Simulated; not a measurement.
# SbMn2Na3O6, a composed functional: a self-consistent calculation at fixed positions

Program: an electronic-structure code (development build), plane waves with its own PAW datasets. The cell matches entry 7700060 of the Crystallography Open Database, at 0.980 times its volume per atom.

## Input

Lengths are in Å, energies in eV and positions fractional. Keys for the starting density, mixing and convergence are left out.

```yaml
crystal:
  lattice:
    - [2.72650673, 4.71020541, 0.0]
    - [2.72650673, -4.71020541, 0.0]
    - [1.84543346, 0.0, -5.36397543]
  atoms:
    - { symbol: Sb, position: [0.0, 0.0, 0.0] }
    - { symbol: Mn, position: [0.6664, 0.3336, 0.0] }
    - { symbol: Mn, position: [0.3336, 0.6664, 0.0] }
    - { symbol: Na, position: [0.5, 0.5, 0.5] }
    - { symbol: Na, position: [0.8328, 0.1672, 0.5] }
    - { symbol: Na, position: [0.1672, 0.8328, 0.5] }
    - { symbol: O, position: [0.6316, 0.943, 0.2094] }
    - { symbol: O, position: [0.057, 0.3684, 0.7906] }
    - { symbol: O, position: [0.3684, 0.057, 0.7906] }
    - { symbol: O, position: [0.943, 0.6316, 0.2094] }
    - { symbol: O, position: [0.7579, 0.7579, 0.8039] }
    - { symbol: O, position: [0.2421, 0.2421, 0.1961] }
kpoints:
  mp_grid: { grid: [4, 4, 4], shift: [0.0, 0.0, 0.5] }
magnetization:
  spin_polarized: false
scf:
  occupations: { method: fermi_dirac }
  lower_state_search: "off"
hamiltonian:
  pseudopotentials: { kind: paw }
  xc:
    exchange: { pbe: { weight: 1.0, kappa: 1.069, mu: 0.1108 } }
    correlation: pbesol
basis:
  ecutwfc: 420
```

## Result

- Free energy: -21909.6397 eV per cell, -1825.8033 eV per atom (its zero depends on the PAW datasets)
- Energy extrapolated to zero smearing: -21909.4595 eV per cell
- Valence electrons: 108
- k-points at the start of the run: 20
- Spin: not polarised

Electrons near each atom are the smooth valence density's integral over a sphere (radii in Å: Sb 1.40, Mn 1.40, Na 1.40, O 0.95). The spheres may overlap, only waves up to 11 Å⁻¹ are summed, and the values aren't ionic charges.

| Atom | Electrons |
|---|---|
| Sb 1 | 14.05 |
| Mn 2 | 14.43 |
| Mn 3 | 14.43 |
| Na 4 | 8.45 |
| Na 5 | 8.49 |
| Na 6 | 8.49 |
| O 7 | 5.66 |
| O 8 | 5.66 |
| O 9 | 5.66 |
| O 10 | 5.66 |
| O 11 | 5.68 |
| O 12 | 5.68 |

Long-wave Fourier components of the smooth valence density, as its integral over the cell times exp(-iG·r), in electrons:

| h k l | d, Å | Re | Im |
|---|---|---|---|
| 0 0 1 | 5.364 | 23.8 | 0.00 |
| 1 -1 0 | 4.710 | 1.47 | 0.00 |
| 0 1 0 | 4.523 | 2.02 | 0.00 |
| 1 0 0 | 4.523 | 2.02 | 0.00 |
| 0 1 1 | 4.079 | 0.64 | 0.00 |
| 1 0 1 | 4.079 | 0.64 | 0.00 |
| 1 -1 1 | 3.539 | 0.05 | 0.00 |
| 1 -1 -1 | 3.539 | 0.05 | 0.00 |
| 0 1 -1 | 3.055 | -1.86 | 0.00 |
| 1 0 -1 | 3.055 | -1.86 | 0.00 |
| 1 1 1 | 2.691 | 8.33 | 0.00 |
| 0 0 2 | 2.682 | 25.3 | 0.00 |
| 1 -2 0 | 2.682 | 4.94 | 0.00 |
| 2 -1 0 | 2.682 | 4.94 | 0.00 |

This state isn't known to be the ground state.
